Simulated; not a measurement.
# Cs2Cu4Br6, PBE: a self-consistent calculation at fixed positions

Program: an electronic-structure code (development build), plane waves with its own PAW datasets. The cell is strained, with displaced atoms. It was generated, and needn't be a real material.

## Input

Lengths are in Å, energies in eV and positions fractional. Keys for the starting density, mixing and convergence are left out.

```yaml
crystal:
  lattice:
    - [4.960393, 6.15543, 0.086643]
    - [4.709907, -5.955183, 0.005769]
    - [-0.054422, -0.038074, -5.773639]
  atoms:
    - { symbol: Cs, position: [0.680746, 0.326431, 0.754744] }
    - { symbol: Cs, position: [0.324771, 0.685407, 0.263277] }
    - { symbol: Cu, position: [0.846773, 0.837553, 0.009476] }
    - { symbol: Cu, position: [0.151244, 0.149863, 0.499023] }
    - { symbol: Cu, position: [0.161818, 0.166799, 0.002399] }
    - { symbol: Cu, position: [0.835792, 0.843563, 0.504917] }
    - { symbol: Br, position: [0.114028, 0.881668, 0.74037] }
    - { symbol: Br, position: [0.886219, 0.119748, 0.244323] }
    - { symbol: Br, position: [0.585377, 0.828569, 0.744762] }
    - { symbol: Br, position: [0.397684, 0.165651, 0.248756] }
    - { symbol: Br, position: [0.834954, 0.595584, 0.252555] }
    - { symbol: Br, position: [0.167127, 0.414954, 0.738127] }
kpoints:
  mp_grid: { grid: [3, 3, 3], shift: [0.5, 0.0, 0.0] }
magnetization:
  spin_polarized: false
scf:
  occupations: { method: fermi_dirac }
  lower_state_search: "off"
hamiltonian:
  pseudopotentials: { kind: paw }
  xc: pbe
basis:
  ecutwfc: 420
```

## Result

- Free energy: -54550.5351 eV per cell, -4545.8779 eV per atom (its zero depends on the PAW datasets)
- Energy extrapolated to zero smearing: -54550.5351 eV per cell
- Valence electrons: 136
- k-points at the start of the run: 14
- Spin: not polarised

Electrons near each atom are the smooth valence density's integral over a sphere (radii in Å: Cs 1.40, Cu 1.40, Br 1.40). The spheres may overlap, only waves up to 11 Å⁻¹ are summed, and the values aren't ionic charges.

| Atom | Electrons |
|---|---|
| Cs 1 | 6.69 |
| Cs 2 | 6.70 |
| Cu 3 | 18.52 |
| Cu 4 | 18.55 |
| Cu 5 | 18.53 |
| Cu 6 | 18.53 |
| Br 7 | 6.19 |
| Br 8 | 6.21 |
| Br 9 | 6.15 |
| Br 10 | 6.17 |
| Br 11 | 6.21 |
| Br 12 | 6.17 |

Long-wave Fourier components of the smooth valence density, as its integral over the cell times exp(-iG·r), in electrons:

| h k l | d, Å | Re | Im |
|---|---|---|---|
| 1 0 0 | 7.707 | 38.5 | -0.23 |
| 0 1 0 | 7.404 | 37.4 | 0.82 |
| 1 -1 0 | 6.051 | 64.7 | 0.14 |
| 0 0 1 | 5.772 | -1.15 | -0.87 |
| 1 1 0 | 4.831 | -24.2 | -1.13 |
| 1 0 -1 | 4.672 | 0.27 | 0.44 |
| 1 0 1 | 4.570 | -0.31 | -0.95 |
| 0 1 -1 | 4.567 | -1.72 | -0.47 |
| 0 1 1 | 4.538 | -1.71 | -2.63 |
| 1 -1 -1 | 4.204 | 1.64 | -0.36 |
| 1 -1 1 | 4.151 | -1.42 | -2.73 |
| 2 0 0 | 3.854 | -30.8 | 0.21 |
| 2 -1 0 | 3.778 | 41.3 | -0.04 |
| 1 1 -1 | 3.739 | -1.72 | 0.52 |

This state isn't known to be the ground state.
